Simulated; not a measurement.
# PdO2Ag2, PBEsol with spin-orbit coupling: a self-consistent calculation at fixed positions

Program: an electronic-structure code (development build), plane waves with its own PAW datasets. The cell is strained, with displaced atoms. It was generated, and needn't be a real material.

## Input

Lengths are in Å, energies in eV and positions fractional. Keys for the starting density, mixing and convergence are left out.

```yaml
crystal:
  lattice:
    - [0.026413, 2.982774, 0.013601]
    - [4.673912, 0.039998, -0.003828]
    - [2.35432, 1.489009, -4.970532]
  atoms:
    - { symbol: Pd, position: [0.000137, 0.993406, 0.006737], spin: 1, spin_axis: [0.41319, 0.26133, -0.87234] }
    - { symbol: O, position: [0.358247, 0.862479, 0.278862] }
    - { symbol: O, position: [0.638128, 0.137184, 0.721994] }
    - { symbol: Ag, position: [0.345872, 0.353471, 0.287498] }
    - { symbol: Ag, position: [0.636469, 0.633859, 0.725715] }
kpoints:
  mp_grid: { grid: [6, 4, 4], shift: [0.0, 0.5, 0.5] }
magnetization:
  noncollinear: true
  spin_orbit: true
scf:
  occupations: { method: cold, width: 0.1381 }
hamiltonian:
  pseudopotentials: { kind: paw_fr }
  xc: pbesol
basis:
  ecutwfc: 420
```

## Result

- Free energy: -23075.2936 eV per cell, -4615.0587 eV per atom (its zero depends on the PAW datasets)
- Energy extrapolated to zero smearing: -23075.2952 eV per cell
- Valence electrons: 68
- k-points at the start of the run: 96
- Spin: spinor wavefunctions, with every site's spin moment under 0.01 μB

Electrons near each atom are the smooth valence density's integral over a sphere (radii in Å: Pd 1.40, O 0.95, Ag 1.40). The spheres may overlap, only waves up to 11 Å⁻¹ are summed, and the values aren't ionic charges.

| Atom | Electrons |
|---|---|
| Pd 1 | 17.60 |
| O 2 | 5.57 |
| O 3 | 5.55 |
| Ag 4 | 17.93 |
| Ag 5 | 17.93 |

Long-wave Fourier components of the smooth valence density, as its integral over the cell times exp(-iG·r), in electrons:

| h k l | d, Å | Re | Im |
|---|---|---|---|
| 0 0 1 | 4.975 | 6.97 | -0.37 |
| 0 1 1 | 4.233 | 1.29 | 0.02 |
| 0 1 0 | 4.227 | 1.40 | -0.18 |
| 1 0 0 | 2.864 | -9.12 | -0.90 |
| 1 0 1 | 2.850 | -10.3 | -0.75 |
| 0 1 2 | 2.707 | 23.9 | -1.31 |
| 0 1 -1 | 2.703 | 23.8 | 2.51 |
| 1 1 1 | 2.534 | 24.1 | 1.09 |
| 1 -1 0 | 2.494 | 23.8 | -0.15 |
| 0 0 2 | 2.488 | -17.2 | 0.86 |
| 0 2 1 | 2.337 | 36.4 | 1.14 |
| 1 1 0 | 2.264 | 5.69 | -0.04 |
| 1 1 2 | 2.252 | 6.84 | -0.41 |
| 1 -1 -1 | 2.237 | 5.69 | -0.23 |

This state isn't known to be the ground state.
